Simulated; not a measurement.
# Ge3RhSrRu4S8, PBE: a self-consistent calculation at fixed positions

Program: an electronic-structure code (development build), plane waves with its own PAW datasets. The cell is a stack of two films. It was generated, and needn't be a real material.

## Input

Lengths are in Å, energies in eV and positions fractional. Keys for the starting density, mixing and convergence are left out.

```yaml
crystal:
  lattice:
    - [6.080038, -0.002796, -0.146688]
    - [0.002867, -5.992579, -0.019751]
    - [-0.222256, 0.029188, 8.964028]
  atoms:
    - { symbol: Ge, position: [0.092234, 0.757657, 0.138313] }
    - { symbol: Ge, position: [0.103442, 0.259325, 0.131433] }
    - { symbol: Ge, position: [0.685024, 0.001245, 0.066173] }
    - { symbol: Rh, position: [0.374429, 0.019312, 0.23081] }
    - { symbol: Sr, position: [0.606198, 0.50713, 0.135094] }
    - { symbol: Ru, position: [0.197471, 0.829999, 0.791356] }
    - { symbol: Ru, position: [0.732346, 0.881083, 0.480631] }
    - { symbol: Ru, position: [0.233967, 0.316541, 0.503815] }
    - { symbol: Ru, position: [0.695849, 0.341481, 0.798783] }
    - { symbol: S, position: [0.638052, 0.215979, 0.426281] }
    - { symbol: S, position: [0.110632, 0.451605, 0.863519] }
    - { symbol: S, position: [0.834547, 0.967782, 0.72177] }
    - { symbol: S, position: [0.320728, 0.712617, 0.565834] }
    - { symbol: S, position: [0.834261, 0.490482, 0.564124] }
    - { symbol: S, position: [0.348273, 0.247414, 0.733394] }
    - { symbol: S, position: [0.605793, 0.707777, 0.870209] }
    - { symbol: S, position: [0.084275, 0.974622, 0.423687] }
kpoints:
  mp_grid: { grid: [3, 3, 2], shift: [0.5, 0.0, 0.0] }
magnetization:
  spin_polarized: false
scf:
  occupations: { method: fermi_dirac, width: 0.0723 }
hamiltonian:
  pseudopotentials: { kind: paw }
  xc: pbe
basis:
  ecutwfc: 420
```

## Result

- Free energy: -53564.4959 eV per cell, -3150.8527 eV per atom (its zero depends on the PAW datasets)
- Energy extrapolated to zero smearing: -53564.4236 eV per cell
- Valence electrons: 181
- k-points at the start of the run: 10
- Spin: not polarised

Electrons near each atom are the smooth valence density's integral over a sphere (radii in Å: Ge 1.40, Rh 1.40, Sr 1.40, Ru 1.40, S 1.32). The spheres may overlap, only waves up to 11 Å⁻¹ are summed, and the values aren't ionic charges.

| Atom | Electrons |
|---|---|
| Ge 1 | 12.71 |
| Ge 2 | 12.81 |
| Ge 3 | 12.79 |
| Rh 4 | 16.41 |
| Sr 5 | 8.12 |
| Ru 6 | 15.04 |
| Ru 7 | 15.40 |
| Ru 8 | 15.17 |
| Ru 9 | 15.21 |
| S 10 | 5.54 |
| S 11 | 5.32 |
| S 12 | 5.40 |
| S 13 | 5.30 |
| S 14 | 5.27 |
| S 15 | 5.63 |
| S 16 | 5.41 |
| S 17 | 5.46 |

Long-wave Fourier components of the smooth valence density, as its integral over the cell times exp(-iG·r), in electrons:

| h k l | d, Å | Re | Im |
|---|---|---|---|
| 0 0 1 | 8.956 | 2.07 | -2.26 |
| 1 0 0 | 6.074 | -0.70 | -7.57 |
| 0 1 0 | 5.992 | 21.9 | -4.48 |
| 1 0 -1 | 5.145 | 12.0 | 1.19 |
| 0 1 -1 | 4.995 | 1.28 | 23.9 |
| 0 1 1 | 4.965 | -3.19 | -15.5 |
| 1 0 1 | 4.917 | -7.81 | 3.04 |
| 0 0 2 | 4.478 | -3.82 | -19.0 |
| 1 1 0 | 4.268 | -6.64 | 6.60 |
| 1 -1 0 | 4.265 | -3.74 | -6.12 |
| 1 1 -1 | 3.912 | 16.1 | -31.2 |
| 1 -1 -1 | 3.896 | -20.8 | -1.84 |
| 1 -1 1 | 3.807 | -14.3 | -12.0 |
| 1 1 1 | 3.796 | 11.2 | 17.3 |

This state isn't known to be the ground state.
